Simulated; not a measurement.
# Zr2S4, BLYP: a self-consistent calculation at fixed positions

Program: an electronic-structure code (development build), plane waves with its own PAW datasets. The cell is a known structure type with other elements put in, then strained and with its atoms displaced. It was generated, and needn't be a real material.

## Input

Lengths are in Å, energies in eV and positions fractional. Keys for the starting density, mixing and convergence are left out.

```yaml
crystal:
  lattice:
    - [-0.110533, 3.725522, 3.694284]
    - [3.747095, -0.036898, 3.620649]
    - [3.754781, 3.659573, -0.044584]
  atoms:
    - { symbol: Zr, position: [0.976149, 0.002716, 0.010697] }
    - { symbol: Zr, position: [0.227025, 0.285689, 0.289232] }
    - { symbol: S, position: [0.653611, 0.584108, 0.648722] }
    - { symbol: S, position: [0.147985, 0.657961, 0.60699] }
    - { symbol: S, position: [0.630625, 0.67602, 0.108167] }
    - { symbol: S, position: [0.643606, 0.102772, 0.63275] }
kpoints:
  mp_grid: { grid: [4, 4, 4], shift: [0.0, 0.0, 0.0] }
magnetization:
  spin_polarized: false
scf:
  occupations: { method: fermi_dirac }
  lower_state_search: "off"
hamiltonian:
  pseudopotentials: { kind: paw }
  xc: blyp
basis:
  ecutwfc: 420
```

## Result

- Free energy: -12016.7178 eV per cell, -2002.7863 eV per atom (its zero depends on the PAW datasets)
- Energy extrapolated to zero smearing: -12016.6266 eV per cell
- Valence electrons: 48
- k-points at the start of the run: 36
- Spin: not polarised

Electrons near each atom are the smooth valence density's integral over a sphere (radii in Å: Zr 1.40, S 1.32). The spheres may overlap, only waves up to 11 Å⁻¹ are summed, and the values aren't ionic charges.

| Atom | Electrons |
|---|---|
| Zr 1 | 9.99 |
| Zr 2 | 9.96 |
| S 3 | 5.36 |
| S 4 | 5.34 |
| S 5 | 5.37 |
| S 6 | 5.37 |

Long-wave Fourier components of the smooth valence density, as its integral over the cell times exp(-iG·r), in electrons:

| h k l | d, Å | Re | Im |
|---|---|---|---|
| 1 0 0 | 4.404 | 4.28 | -0.73 |
| 0 0 1 | 4.302 | 1.04 | -2.32 |
| 0 1 0 | 4.290 | 2.09 | -1.55 |
| 1 1 1 | 4.236 | 4.08 | 4.07 |
| 0 1 1 | 3.804 | 1.34 | 2.70 |
| 1 0 1 | 3.710 | -1.83 | 1.64 |
| 1 1 0 | 3.678 | 0.15 | 1.58 |
| 1 -1 0 | 2.693 | 9.56 | 2.82 |
| 1 0 -1 | 2.687 | 9.75 | 3.79 |
| 2 1 1 | 2.622 | 9.85 | 0.67 |
| 1 1 2 | 2.620 | 9.16 | -2.30 |
| 1 2 1 | 2.604 | 8.56 | -4.90 |
| 0 1 -1 | 2.603 | 9.55 | 1.06 |
| 1 -1 -1 | 2.321 | 3.49 | 6.58 |

This state isn't known to be the ground state.
